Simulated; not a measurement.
# Mg4Li4N4, r2SCAN: a self-consistent calculation at fixed positions

Program: an electronic-structure code (development build), plane waves with its own PAW datasets. The cell is disordered. It was generated, and needn't be a real material.

## Input

Lengths are in Å, energies in eV and positions fractional. Keys for the starting density, mixing and convergence are left out.

```yaml
crystal:
  lattice:
    - [5.495031, -0.445801, 0.627918]
    - [-0.665947, 5.71571, 0.268163]
    - [-0.318087, -0.192535, 4.574809]
  atoms:
    - { symbol: Mg, position: [0.144188, 0.127974, 0.394571] }
    - { symbol: Mg, position: [0.012641, 0.429911, 0.035254] }
    - { symbol: Mg, position: [0.923651, 0.984543, 0.897103] }
    - { symbol: Mg, position: [0.33118, 0.820294, 0.089589] }
    - { symbol: Li, position: [0.721287, 0.4496, 0.471874] }
    - { symbol: Li, position: [0.583042, 0.505999, 0.981417] }
    - { symbol: Li, position: [0.112226, 0.698211, 0.587487] }
    - { symbol: Li, position: [0.522211, 0.051803, 0.638351] }
    - { symbol: "N", position: [0.50131, 0.686998, 0.612815] }
    - { symbol: "N", position: [0.68434, 0.902978, 0.286044] }
    - { symbol: "N", position: [0.621447, 0.159907, 0.07888] }
    - { symbol: "N", position: [0.310754, 0.203464, 0.956483] }
kpoints:
  mp_grid: { grid: [4, 3, 4], shift: [0.0, 0.0, 0.5] }
magnetization:
  spin_polarized: false
scf:
  occupations: { method: fermi_dirac, width: 0.0731 }
  lower_state_search: "off"
hamiltonian:
  pseudopotentials: { kind: paw }
  xc: r2scan
basis:
  ecutwfc: 500
```

## Result

- Free energy: -10058.7062 eV per cell, -838.2255 eV per atom (its zero depends on the PAW datasets)
- Energy extrapolated to zero smearing: -10058.6711 eV per cell
- Valence electrons: 72
- k-points at the start of the run: 24
- Spin: not polarised

Electrons near each atom are the smooth valence density's integral over a sphere (radii in Å: Mg 1.40, Li 1.40, N 1.02). The spheres may overlap, only waves up to 11 Å⁻¹ are summed, and the values aren't ionic charges.

| Atom | Electrons |
|---|---|
| Mg 1 | 9.16 |
| Mg 2 | 9.19 |
| Mg 3 | 9.26 |
| Mg 4 | 9.29 |
| Li 5 | 2.87 |
| Li 6 | 3.21 |
| Li 7 | 3.08 |
| Li 8 | 3.35 |
| N 9 | 4.55 |
| N 10 | 4.60 |
| N 11 | 4.66 |
| N 12 | 4.71 |

Long-wave Fourier components of the smooth valence density, as the integral over the cell of the density times exp(-iG·r), in electrons:

| h k l | d, Å | Re | Im |
|---|---|---|---|
| 0 1 0 | 5.655 | 13.0 | -1.61 |
| 1 0 0 | 5.442 | 3.29 | -5.74 |
| 0 0 1 | 4.584 | 15.4 | -5.60 |
| 1 -1 0 | 4.356 | -0.28 | 6.42 |
| 0 1 1 | 3.600 | -1.79 | -4.97 |
| 1 0 1 | 3.597 | 0.86 | -0.24 |
| 1 1 0 | 3.595 | -0.56 | -9.90 |
| 0 1 -1 | 3.523 | 2.60 | -0.20 |
| 1 0 -1 | 3.421 | 7.02 | -0.96 |
| 1 -1 1 | 3.196 | -8.60 | 7.90 |
| 1 -1 -1 | 3.121 | -10.4 | -2.97 |
| 1 1 1 | 2.897 | -6.00 | 9.80 |
| 0 2 0 | 2.828 | 4.52 | -0.03 |
| 1 1 -1 | 2.765 | 7.11 | 0.13 |

This state isn't known to be the ground state.
